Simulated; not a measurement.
# PbTiO3, a composed functional: a self-consistent calculation at fixed positions

Program: an electronic-structure code (development build), plane waves with its own PAW datasets. The cell matches entry 2107531 of the Crystallography Open Database, at 0.967 times its volume per atom.

## Input

Lengths are in Å, energies in eV and positions fractional. Keys for the starting density, mixing and convergence are left out.

```yaml
crystal:
  lattice:
    - [3.92008441, 0.0, 0.0]
    - [0.0, 3.92008441, 0.0]
    - [0.0, 0.0, 3.92008441]
  atoms:
    - { symbol: Pb, position: [0.0, 0.0, 0.0] }
    - { symbol: Ti, position: [0.5, 0.5, 0.5], spin: 1.0 }
    - { symbol: O, position: [0.0, 0.5, 0.5] }
    - { symbol: O, position: [0.5, 0.0, 0.5] }
    - { symbol: O, position: [0.5, 0.5, 0.0] }
kpoints:
  mp_grid: { grid: [3, 3, 3], shift: [0, 0, 0] }
magnetization:
  spin_polarized: true
scf:
  occupations: { method: fermi_dirac }
hamiltonian:
  pseudopotentials: { kind: paw }
  xc: { exchange: pbe, correlation: pbe, exx: { coeff: 0.342 } }
basis:
  ecutwfc: 420
```

## Result

The hybrid ran on the mesh above. Its free energy and density were then corrected to a 5×5×5 mesh, by adding the change that a PBE run showed between the two meshes.

- Free energy: -16112.3882 eV per cell, -3222.4776 eV per atom (its zero depends on the PAW datasets)
- Valence electrons: 44
- k-points at the start of the run: 4
- Spin: collinear, with every site's spin moment under 0.01 μB

Electrons near each atom are the smooth valence density's integral over a sphere (radii in Å: Pb 1.40, Ti 1.40, O 0.95). The spheres may overlap, only waves up to 11 Å⁻¹ are summed, and the values aren't ionic charges.

| Atom | Electrons |
|---|---|
| Pb 1 | 11.76 |
| Ti 2 | 11.86 |
| O 3 | 5.77 |
| O 4 | 5.77 |
| O 5 | 5.77 |

Long-wave Fourier components of the smooth valence density, as its integral over the cell times exp(-iG·r), in electrons:

| h k l | d, Å | Re | Im |
|---|---|---|---|
| 0 0 1 | 3.920 | -4.30 | 0.00 |
| 0 1 0 | 3.920 | -4.30 | 0.00 |
| 1 0 0 | 3.920 | -4.30 | 0.00 |
| 0 1 1 | 2.772 | 9.15 | 0.00 |
| 0 1 -1 | 2.772 | 9.15 | 0.00 |
| 1 0 1 | 2.772 | 9.15 | 0.00 |
| 1 0 -1 | 2.772 | 9.15 | 0.00 |
| 1 1 0 | 2.772 | 9.15 | 0.00 |
| 1 -1 0 | 2.772 | 9.15 | 0.00 |
| 1 1 1 | 2.263 | 10.6 | 0.00 |
| 1 1 -1 | 2.263 | 10.6 | 0.00 |
| 1 -1 1 | 2.263 | 10.6 | 0.00 |
| 1 -1 -1 | 2.263 | 10.6 | 0.00 |
| 0 0 2 | 1.960 | 17.6 | 0.00 |

This state isn't known to be the ground state.
